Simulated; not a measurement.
# PdEr6Bi2, PBE: a self-consistent calculation at fixed positions

Program: an electronic-structure code (development build), plane waves with its own PAW datasets. The cell is a known structure type with other elements put in, then strained and with its atoms displaced. It was generated, and needn't be a real material.

## Input

Lengths are in Å, energies in eV and positions fractional. Keys for the starting density, mixing and convergence are left out.

```yaml
crystal:
  lattice:
    - [8.331384, -0.061097, -0.090735]
    - [-4.218603, 7.289072, 0.149975]
    - [-0.045959, 0.061182, 4.250259]
  atoms:
    - { symbol: Pd, position: [0.994222, 0.001084, 0.504967] }
    - { symbol: Er, position: [0.232093, 0.004924, 0.010797] }
    - { symbol: Er, position: [0.771532, 0.770176, 0.01608] }
    - { symbol: Er, position: [0.001403, 0.235856, 0.990756] }
    - { symbol: Er, position: [0.601644, 0.988774, 0.488457] }
    - { symbol: Er, position: [0.402933, 0.389819, 0.48613] }
    - { symbol: Er, position: [0.995013, 0.597363, 0.500778] }
    - { symbol: Bi, position: [0.328045, 0.662396, 0.00996] }
    - { symbol: Bi, position: [0.669389, 0.331728, 0.994327] }
kpoints:
  mp_grid: { grid: [3, 3, 4], shift: [0.0, 0.0, 0.5] }
magnetization:
  spin_polarized: false
scf:
  occupations: { method: fermi_dirac }
  lower_state_search: "off"
hamiltonian:
  pseudopotentials: { kind: paw }
  xc: pbe
basis:
  ecutwfc: 420
```

## Result

- Free energy: -104288.4547 eV per cell, -11587.6061 eV per atom (its zero depends on the PAW datasets)
- Energy extrapolated to zero smearing: -104286.8025 eV per cell
- Valence electrons: 180
- k-points at the start of the run: 18
- Spin: not polarised

Electrons near each atom are the smooth valence density's integral over a sphere (radii in Å: Pd 1.40, Er 1.40, Bi 1.40). The spheres may overlap, only waves up to 11 Å⁻¹ are summed, and the values aren't ionic charges.

| Atom | Electrons |
|---|---|
| Pd 1 | 17.39 |
| Er 2 | 20.06 |
| Er 3 | 20.07 |
| Er 4 | 20.06 |
| Er 5 | 19.96 |
| Er 6 | 19.97 |
| Er 7 | 19.97 |
| Bi 8 | 13.03 |
| Bi 9 | 13.04 |

Long-wave Fourier components of the smooth valence density, as its integral over the cell times exp(-iG·r), in electrons:

| h k l | d, Å | Re | Im |
|---|---|---|---|
| 1 -1 0 | 7.268 | 16.7 | 0.19 |
| 0 1 0 | 7.256 | 15.8 | -0.94 |
| 1 0 0 | 7.180 | 16.6 | 1.37 |
| 0 0 1 | 4.248 | 6.91 | -4.46 |
| 1 -2 0 | 4.209 | 4.40 | 9.86 |
| 2 -1 0 | 4.165 | -1.54 | -5.36 |
| 1 1 0 | 4.157 | -2.83 | 6.47 |
| 1 -1 -1 | 3.721 | 6.57 | 1.77 |
| 0 1 1 | 3.713 | 8.71 | -1.70 |
| 1 0 -1 | 3.663 | 8.20 | -5.02 |
| 1 0 1 | 3.649 | 7.37 | 1.63 |
| 2 -2 0 | 3.634 | 12.0 | -3.52 |
| 0 2 0 | 3.628 | 13.1 | 2.65 |
| 0 1 -1 | 3.621 | 3.79 | -0.06 |

This state isn't known to be the ground state.
